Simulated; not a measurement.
# Sr2Ti2O6, r2SCAN +U: a self-consistent calculation at fixed positions

Program: an electronic-structure code (development build), plane waves with its own PAW datasets. The cell matches entry 1512124 of the Crystallography Open Database, at 1.039 times its volume per atom.

## Input

Lengths are in Å, energies in eV and positions fractional. Keys for the starting density, mixing and convergence are left out.

```yaml
crystal:
  lattice:
    - [3.94910004, 0.0, 3.94910004]
    - [0.0, 3.94910004, 0.0]
    - [3.94910004, 0.0, -3.94910004]
  atoms:
    - { symbol: Sr, position: [0.0, 0.5, 0.5] }
    - { symbol: Sr, position: [0.5, 0.5, 0.0] }
    - { symbol: Ti, position: [0.0, 0.0, 0.0] }
    - { symbol: Ti, position: [0.5, 0.0, 0.5] }
    - { symbol: O, position: [0.25, 0.0, 0.25] }
    - { symbol: O, position: [0.75, 0.0, 0.75] }
    - { symbol: O, position: [0.0, 0.5, 0.0] }
    - { symbol: O, position: [0.5, 0.5, 0.5] }
    - { symbol: O, position: [0.25, 0.0, 0.75] }
    - { symbol: O, position: [0.75, 0.0, 0.25] }
kpoints:
  mp_grid: { grid: [3, 5, 3], shift: [0.0, 0.5, 0.0] }
magnetization:
  spin_polarized: true
scf:
  occupations: { method: cold, width: 0.0523 }
hamiltonian:
  pseudopotentials: { kind: paw }
  xc: r2scan
  hubbard:
    projectors: all-electron-ortho-atomic
    sites: [{ species: Ti, l: d, u_eff: 4.58 }]
basis:
  ecutwfc: 500
```

## Result

- Free energy: -15541.6997 eV per cell, -1554.1700 eV per atom (its zero depends on the PAW datasets)
- Energy extrapolated to zero smearing: -15541.6997 eV per cell
- Valence electrons: 80
- k-points at the start of the run: 9
- Spin: collinear, with every site's spin moment under 0.01 μB

Electrons near each atom are the smooth valence density's integral over a sphere (radii in Å: Sr 1.40, Ti 1.40, O 0.95). The spheres may overlap, only waves up to 11 Å⁻¹ are summed, and the values aren't ionic charges.

| Atom | Electrons |
|---|---|
| Sr 1 | 8.03 |
| Sr 2 | 8.03 |
| Ti 3 | 11.71 |
| Ti 4 | 11.71 |
| O 5 | 5.78 |
| O 6 | 5.78 |
| O 7 | 5.78 |
| O 8 | 5.78 |
| O 9 | 5.78 |
| O 10 | 5.78 |

Long-wave Fourier components of the smooth valence density, as its integral over the cell times exp(-iG·r), in electrons:

| h k l | d, Å | Re | Im |
|---|---|---|---|
| 0 1 0 | 3.949 | 15.1 | 0.00 |
| 1 0 1 | 3.949 | 15.1 | 0.00 |
| 1 0 -1 | 3.949 | 15.1 | 0.00 |
| 1 1 1 | 2.792 | 13.0 | 0.00 |
| 1 1 -1 | 2.792 | 13.0 | 0.00 |
| 1 -1 1 | 2.792 | 13.0 | 0.00 |
| 1 -1 -1 | 2.792 | 13.0 | 0.00 |
| 2 0 0 | 2.792 | 13.0 | 0.00 |
| 0 0 2 | 2.792 | 13.0 | 0.00 |
| 2 1 0 | 2.280 | -16.9 | 0.00 |
| 2 -1 0 | 2.280 | -16.9 | 0.00 |
| 0 1 2 | 2.280 | -16.9 | 0.00 |
| 0 1 -2 | 2.280 | -16.9 | 0.00 |
| 0 2 0 | 1.975 | 31.8 | 0.00 |

This state isn't known to be the ground state.
